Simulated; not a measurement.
# F6MoNa, LDA with spin-orbit coupling: a self-consistent calculation at fixed positions

Program: an electronic-structure code (development build), plane waves with its own PAW datasets. The cell matches entry 1535938 of the Crystallography Open Database, at 1.003 times its volume per atom.

## Input

Lengths are in Å, energies in eV and positions fractional. Keys for the starting density, mixing and convergence are left out.

```yaml
crystal:
  lattice:
    - [0.0, 4.101672, 4.101672]
    - [4.101672, 0.0, 4.101672]
    - [4.101672, 4.101672, 0.0]
  atoms:
    - { symbol: F, position: [0.788, 0.212, 0.212] }
    - { symbol: F, position: [0.212, 0.788, 0.212] }
    - { symbol: F, position: [0.212, 0.788, 0.788] }
    - { symbol: F, position: [0.788, 0.212, 0.788] }
    - { symbol: F, position: [0.212, 0.212, 0.788] }
    - { symbol: F, position: [0.788, 0.788, 0.212] }
    - { symbol: Mo, position: [0.0, 0.0, 0.0], spin: 2, spin_axis: [0.70711, 0.70711, 0.0] }
    - { symbol: Na, position: [0.5, 0.5, 0.5] }
kpoints:
  mp_grid: { grid: [4, 4, 4], shift: [0.0, 0.0, 0.0] }
magnetization:
  noncollinear: true
  spin_orbit: true
scf:
  occupations: { method: fermi_dirac }
hamiltonian:
  pseudopotentials: { kind: paw_fr }
  xc: lda
basis:
  ecutwfc: 420
```

## Result

- Free energy: -11074.9457 eV per cell, -1384.3682 eV per atom (its zero depends on the PAW datasets)
- Energy extrapolated to zero smearing: -11074.8557 eV per cell
- Valence electrons: 65
- k-points at the start of the run: 18
- Spin: spinor wavefunctions
- Total spin moment of the cell: about (0.7, 0.7, 0.0) μB

Electrons near each atom are the smooth valence density's integral over a sphere (radii in Å: F 0.96, Mo 1.40, Na 1.40). The spheres may overlap, only waves up to 11 Å⁻¹ are summed, and the values aren't ionic charges. The spin moments are the program's own, under a smooth weight round each atom that overlaps its neighbours', so an atom can show some of a neighbour's spin and they needn't add up to the total.

| Atom | Electrons | Spin moment (x, y, z), μB |
|---|---|---|
| F 1 | 6.84 | 0.08, 0.08, 0.00 |
| F 2 | 6.84 | 0.08, 0.08, 0.00 |
| F 3 | 6.84 | 0.08, 0.08, 0.00 |
| F 4 | 6.84 | 0.08, 0.08, 0.00 |
| F 5 | 6.84 | 0.08, 0.08, 0.00 |
| F 6 | 6.84 | 0.08, 0.08, 0.00 |
| Mo 7 | 16.20 | 0.43, 0.43, 0.00 |
| Na 8 | 8.28 | 0.00, 0.00, 0.00 |

Long-wave Fourier components of the smooth valence density, as its integral over the cell times exp(-iG·r), in electrons:

| h k l | d, Å | Re | Im |
|---|---|---|---|
| 0 0 1 | 4.736 | 11.8 | 0.00 |
| 0 1 0 | 4.736 | 11.8 | 0.00 |
| 1 0 0 | 4.736 | 11.8 | 0.00 |
| 1 1 1 | 4.736 | 11.8 | 0.00 |
| 0 1 1 | 4.102 | 30.6 | 0.00 |
| 1 0 1 | 4.102 | 30.6 | 0.00 |
| 1 1 0 | 4.102 | 30.6 | 0.00 |
| 0 1 -1 | 2.900 | 5.51 | 0.00 |
| 1 0 -1 | 2.900 | 5.51 | 0.00 |
| 1 1 2 | 2.900 | 5.51 | 0.00 |
| 1 2 1 | 2.900 | 5.51 | 0.00 |
| 1 -1 0 | 2.900 | 5.51 | 0.00 |
| 2 1 1 | 2.900 | 5.51 | 0.00 |
| 0 1 2 | 2.473 | -1.78 | 0.00 |

This state isn't known to be the ground state.
